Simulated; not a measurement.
# Os5Sc, r2SCAN +U: a self-consistent calculation at fixed positions

Program: an electronic-structure code (development build), plane waves with its own PAW datasets. The cell is a known structure type with other elements put in, at an estimated volume. It was generated, and needn't be a real material.

## Input

Lengths are in Å, energies in eV and positions fractional. Keys for the starting density, mixing and convergence are left out.

```yaml
crystal:
  lattice:
    - [5.039455, 0.0, 0.0]
    - [-2.519728, 4.364301, 0.0]
    - [0.0, 0.0, 4.052901]
  atoms:
    - { symbol: Os, position: [0.5, 0.0, 0.5] }
    - { symbol: Os, position: [0.5, 0.5, 0.5] }
    - { symbol: Os, position: [0.0, 0.5, 0.5] }
    - { symbol: Os, position: [0.3333, 0.6667, 0.0] }
    - { symbol: Os, position: [0.6666, 0.3333, 0.0] }
    - { symbol: Sc, position: [0.0, 0.0, 0.0] }
kpoints:
  mp_grid: { grid: [4, 4, 5], shift: [0.0, 0.0, 0.5] }
magnetization:
  spin_polarized: false
scf:
  occupations: { method: fermi_dirac }
  lower_state_search: "off"
hamiltonian:
  pseudopotentials: { kind: paw }
  xc: r2scan
  hubbard:
    projectors: all-electron-ortho-atomic
    sites: [{ species: Sc, l: d, u_eff: 1.22 }]
basis:
  ecutwfc: 500
```

## Result

- Free energy: -59124.2926 eV per cell, -9854.0488 eV per atom (its zero depends on the PAW datasets)
- Energy extrapolated to zero smearing: -59124.1724 eV per cell
- Valence electrons: 91
- k-points at the start of the run: 21
- Spin: not polarised

Electrons near each atom are the smooth valence density's integral over a sphere (radii in Å: Os 1.40, Sc 1.40). The spheres may overlap, only waves up to 11 Å⁻¹ are summed, and the values aren't ionic charges.

| Atom | Electrons |
|---|---|
| Os 1 | 15.67 |
| Os 2 | 15.66 |
| Os 3 | 15.66 |
| Os 4 | 15.56 |
| Os 5 | 15.56 |
| Sc 6 | 9.55 |

Eigenvalues of the Hubbard occupation matrices (for one spin):

- Sc 6 3d: 0.15 0.18 0.18 0.22 0.22

Long-wave Fourier components of the smooth valence density, as its integral over the cell times exp(-iG·r), in electrons:

| h k l | d, Å | Re | Im |
|---|---|---|---|
| 0 1 0 | 4.364 | -16.0 | 0.00 |
| 1 0 0 | 4.364 | -16.0 | 0.00 |
| 1 -1 0 | 4.364 | -16.0 | 0.00 |
| 0 0 1 | 4.053 | -3.76 | 0.00 |
| 0 1 1 | 2.970 | 6.20 | 0.00 |
| 0 1 -1 | 2.970 | 6.20 | 0.00 |
| 1 0 1 | 2.970 | 6.19 | 0.00 |
| 1 0 -1 | 2.970 | 6.19 | 0.00 |
| 1 -1 1 | 2.970 | 6.19 | 0.00 |
| 1 -1 -1 | 2.970 | 6.19 | 0.00 |
| 1 1 0 | 2.520 | 12.6 | 0.00 |
| 1 -2 0 | 2.520 | 12.6 | 0.00 |
| 2 -1 0 | 2.520 | 12.6 | 0.01 |
| 0 2 0 | 2.182 | 16.4 | 0.00 |

This state isn't known to be the ground state.
